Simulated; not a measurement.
# Ca4Si6Ag2, r2SCAN: a self-consistent calculation at fixed positions

Program: an electronic-structure code (development build), plane waves with its own PAW datasets. The cell is strained, with displaced atoms. It was generated, and needn't be a real material.

## Input

Lengths are in Å, energies in eV and positions fractional. Keys for the starting density, mixing and convergence are left out.

```yaml
crystal:
  lattice:
    - [-4.180722, 7.184479, 0.007687]
    - [4.191659, 0.010937, 4.35795]
    - [4.175339, 7.181369, 0.0339]
  atoms:
    - { symbol: Ca, position: [0.261979, 0.489336, 0.758547] }
    - { symbol: Ca, position: [0.772179, 0.486811, 0.222568] }
    - { symbol: Ca, position: [0.278946, 0.471297, 0.24498] }
    - { symbol: Ca, position: [0.728776, 0.48611, 0.731916] }
    - { symbol: Si, position: [0.815059, 0.981868, 0.344915] }
    - { symbol: Si, position: [0.13811, 0.976903, 0.682566] }
    - { symbol: Si, position: [0.689332, 0.007711, 0.14122] }
    - { symbol: Si, position: [0.310325, 0.003357, 0.842894] }
    - { symbol: Si, position: [0.155644, 0.975078, 0.160142] }
    - { symbol: Si, position: [0.839794, 0.006997, 0.81719] }
    - { symbol: Ag, position: [0.656022, 0.972659, 0.692778] }
    - { symbol: Ag, position: [0.327377, 0.021154, 0.327934] }
kpoints:
  mp_grid: { grid: [3, 4, 3], shift: [0.0, 0.5, 0.5] }
magnetization:
  spin_polarized: false
scf:
  occupations: { method: gaussian, width: 0.1978 }
  lower_state_search: "off"
hamiltonian:
  pseudopotentials: { kind: paw }
  xc: r2scan
basis:
  ecutwfc: 500
```

## Result

- Free energy: -26333.9196 eV per cell, -2194.4933 eV per atom (its zero depends on the PAW datasets)
- Energy extrapolated to zero smearing: -26333.9015 eV per cell
- Valence electrons: 102
- k-points at the start of the run: 18
- Spin: not polarised

Electrons near each atom are the smooth valence density's integral over a sphere (radii in Å: Ca 1.40, Si 1.40, Ag 1.40). The spheres may overlap, only waves up to 11 Å⁻¹ are summed, and the values aren't ionic charges.

| Atom | Electrons |
|---|---|
| Ca 1 | 8.42 |
| Ca 2 | 8.42 |
| Ca 3 | 8.43 |
| Ca 4 | 8.41 |
| Si 5 | 3.42 |
| Si 6 | 3.55 |
| Si 7 | 3.39 |
| Si 8 | 3.54 |
| Si 9 | 3.55 |
| Si 10 | 3.73 |
| Ag 11 | 18.41 |
| Ag 12 | 18.31 |

Long-wave Fourier components of the smooth valence density, as its integral over the cell times exp(-iG·r), in electrons:

| h k l | d, Å | Re | Im |
|---|---|---|---|
| 1 0 1 | 7.183 | -16.3 | -1.30 |
| 0 1 1 | 5.576 | -16.6 | 0.86 |
| 1 -1 0 | 5.563 | -6.62 | -0.97 |
| 1 0 0 | 5.549 | -15.2 | -0.42 |
| 0 0 1 | 5.531 | -9.30 | 1.52 |
| 0 1 0 | 4.345 | 15.2 | -1.76 |
| 1 -1 -1 | 4.178 | 26.0 | 1.91 |
| 1 1 2 | 3.759 | 20.3 | -3.53 |
| 2 0 1 | 3.752 | 29.2 | 1.57 |
| 2 -1 1 | 3.747 | 20.0 | 0.80 |
| 1 0 2 | 3.736 | 30.4 | -1.93 |
| 1 1 1 | 3.727 | -10.9 | 2.10 |
| 1 -1 1 | 3.708 | -18.7 | 1.17 |
| 2 -1 0 | 3.613 | 1.25 | -7.66 |

This state isn't known to be the ground state.
